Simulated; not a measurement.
# Zr3S6, r2SCAN: a self-consistent calculation at fixed positions

Program: an electronic-structure code (development build), plane waves with its own PAW datasets. The cell is a slab in vacuum. It was generated, and needn't be a real material.

## Input

Lengths are in Å, energies in eV and positions fractional. Keys for the starting density, mixing and convergence are left out.

```yaml
crystal:
  lattice:
    - [6.895534, 0.0, 0.0]
    - [-0.996043, -3.419883, 0.0]
    - [0.0, 0.0, 23.67581586]
  atoms:
    - { symbol: Zr, position: [0.946957, 0.055613, 0.35901614] }
    - { symbol: Zr, position: [0.767071, 0.478187, 0.47063328] }
    - { symbol: Zr, position: [0.554484, 0.902313, 0.58447363] }
    - { symbol: S, position: [0.10265, 0.65654, 0.42239438] }
    - { symbol: S, position: [0.866622, 0.059892, 0.52823541] }
    - { symbol: S, position: [0.705793, 0.425596, 0.64098386] }
    - { symbol: S, position: [0.626553, 0.941354, 0.40277758] }
    - { symbol: S, position: [0.42243, 0.2807, 0.51737904] }
    - { symbol: S, position: [0.206969, 0.654442, 0.62945426] }
kpoints:
  mp_grid: { grid: [3, 5, 1], shift: [0.0, 0.0, 0.0] }
magnetization:
  spin_polarized: false
scf:
  occupations: { method: fermi_dirac }
  lower_state_search: "off"
hamiltonian:
  pseudopotentials: { kind: paw }
  xc: r2scan
efield:
  axis: 3
  dipole_correction: true
basis:
  ecutwfc: 500
```

## Result

- Free energy: -18027.8716 eV per cell, -2003.0968 eV per atom (its zero depends on the PAW datasets)
- Energy extrapolated to zero smearing: -18027.7460 eV per cell
- Valence electrons: 72
- k-points at the start of the run: 8
- Spin: not polarised

Electrons near each atom are the smooth valence density's integral over a sphere (radii in Å: Zr 1.40, S 1.32). The spheres may overlap, only waves up to 11 Å⁻¹ are summed, and the values aren't ionic charges.

| Atom | Electrons |
|---|---|
| Zr 1 | 10.02 |
| Zr 2 | 10.36 |
| Zr 3 | 10.26 |
| S 4 | 5.42 |
| S 5 | 5.67 |
| S 6 | 5.36 |
| S 7 | 5.50 |
| S 8 | 5.46 |
| S 9 | 4.97 |

Long-wave Fourier components of the smooth valence density, as its integral over the cell times exp(-iG·r), in electrons:

| h k l | d, Å | Re | Im |
|---|---|---|---|
| 0 0 1 | 23.676 | -58.9 | -0.83 |
| 0 0 2 | 11.838 | 28.4 | 0.84 |
| 0 0 3 | 7.892 | 0.47 | -0.15 |
| 1 0 0 | 6.620 | 0.41 | 18.5 |
| 1 0 1 | 6.376 | 4.16 | -27.8 |
| 1 0 -1 | 6.376 | -1.13 | -3.96 |
| 0 0 4 | 5.919 | -13.5 | -0.46 |
| 1 0 2 | 5.778 | -9.02 | 26.6 |
| 1 0 -2 | 5.778 | -1.28 | -7.00 |
| 1 0 3 | 5.072 | 9.54 | -17.1 |
| 1 0 -3 | 5.072 | 3.02 | 8.91 |
| 0 0 5 | 4.735 | 9.92 | 0.36 |
| 1 0 4 | 4.413 | -4.46 | 6.46 |
| 1 0 -4 | 4.413 | -1.13 | -3.38 |

This state isn't known to be the ground state.
